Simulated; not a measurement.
# Ni10Sm2, PBE +U: a self-consistent calculation at fixed positions

Program: an electronic-structure code (development build), plane waves with its own PAW datasets. The cell matches entry 1522669 of the Crystallography Open Database, at 1.043 times its volume per atom.

## Input

Lengths are in Å, energies in eV and positions fractional. Keys for the starting density, mixing and convergence are left out.

```yaml
crystal:
  lattice:
    - [4.99154074, 0.0, 0.0]
    - [-2.49577037, 4.32280409, 0.0]
    - [0.0, 0.0, 8.03189814]
  atoms:
    - { symbol: Ni, position: [0.3333, 0.6667, 0.0] }
    - { symbol: Ni, position: [0.3333, 0.6667, 0.5] }
    - { symbol: Ni, position: [0.6666, 0.3333, 0.0] }
    - { symbol: Ni, position: [0.6666, 0.3333, 0.5] }
    - { symbol: Sm, position: [0.0, 0.0, 0.0] }
    - { symbol: Sm, position: [0.0, 0.0, 0.5] }
    - { symbol: Ni, position: [0.5, 0.0, 0.25] }
    - { symbol: Ni, position: [0.5, 0.0, 0.75] }
    - { symbol: Ni, position: [0.5, 0.5, 0.25] }
    - { symbol: Ni, position: [0.5, 0.5, 0.75] }
    - { symbol: Ni, position: [0.0, 0.5, 0.25] }
    - { symbol: Ni, position: [0.0, 0.5, 0.75] }
kpoints:
  mp_grid: { grid: [4, 4, 3], shift: [0.0, 0.0, 0.5] }
magnetization:
  spin_polarized: true
scf:
  occupations: { method: fermi_dirac }
hamiltonian:
  pseudopotentials: { kind: paw }
  xc: pbe
  hubbard:
    projectors: atomic
    sites:
      - { species: Ni, l: d, u_eff: 3.28 }
      - { species: Sm, l: f, u_eff: 4.55 }
basis:
  ecutwfc: 420
```

## Result

- Free energy: -74873.9399 eV per cell, -6239.4950 eV per atom (its zero depends on the PAW datasets)
- Energy extrapolated to zero smearing: -74873.7330 eV per cell
- Valence electrons: 212
- k-points at the start of the run: 26 (the crystal's symmetry wasn't imposed)
- Spin: collinear

Electrons near each atom are the smooth valence density's integral over a sphere (radii in Å: Ni 1.38, Sm 1.40). The spheres may overlap, only waves up to 11 Å⁻¹ are summed, and the values aren't ionic charges. The spin moments are the program's own, from other spheres that don't overlap.

| Atom | Electrons | Spin moment, μB |
|---|---|---|
| Ni 1 | 17.81 | 0.41 |
| Ni 2 | 17.81 | 0.41 |
| Ni 3 | 17.81 | 0.41 |
| Ni 4 | 17.81 | 0.41 |
| Sm 5 | 13.66 | -5.35 |
| Sm 6 | 13.66 | -5.35 |
| Ni 7 | 17.86 | 0.49 |
| Ni 8 | 17.86 | 0.49 |
| Ni 9 | 17.86 | 0.49 |
| Ni 10 | 17.86 | 0.49 |
| Ni 11 | 17.86 | 0.49 |
| Ni 12 | 17.86 | 0.49 |

Long-wave Fourier components of the smooth valence density, as its integral over the cell times exp(-iG·r), in electrons:

| h k l | d, Å | Re | Im |
|---|---|---|---|
| 0 1 0 | 4.323 | -39.6 | 0.00 |
| 1 0 0 | 4.323 | -39.6 | -0.01 |
| 1 -1 0 | 4.323 | -39.6 | -0.01 |
| 0 0 2 | 4.016 | -8.56 | 0.00 |
| 0 1 2 | 2.942 | 17.0 | 0.00 |
| 0 1 -2 | 2.942 | 17.0 | 0.00 |
| 1 0 2 | 2.942 | 17.0 | -0.01 |
| 1 0 -2 | 2.942 | 17.0 | -0.01 |
| 1 -1 2 | 2.942 | 17.0 | -0.01 |
| 1 -1 -2 | 2.942 | 17.0 | -0.01 |
| 1 1 0 | 2.496 | 38.6 | 0.02 |
| 1 -2 0 | 2.496 | 38.6 | 0.02 |
| 2 -1 0 | 2.496 | 38.6 | 0.03 |
| 0 2 0 | 2.161 | 56.1 | 0.00 |

This state isn't known to be the ground state. An open f shell has many self-consistent states, and a run often ends in a higher one.
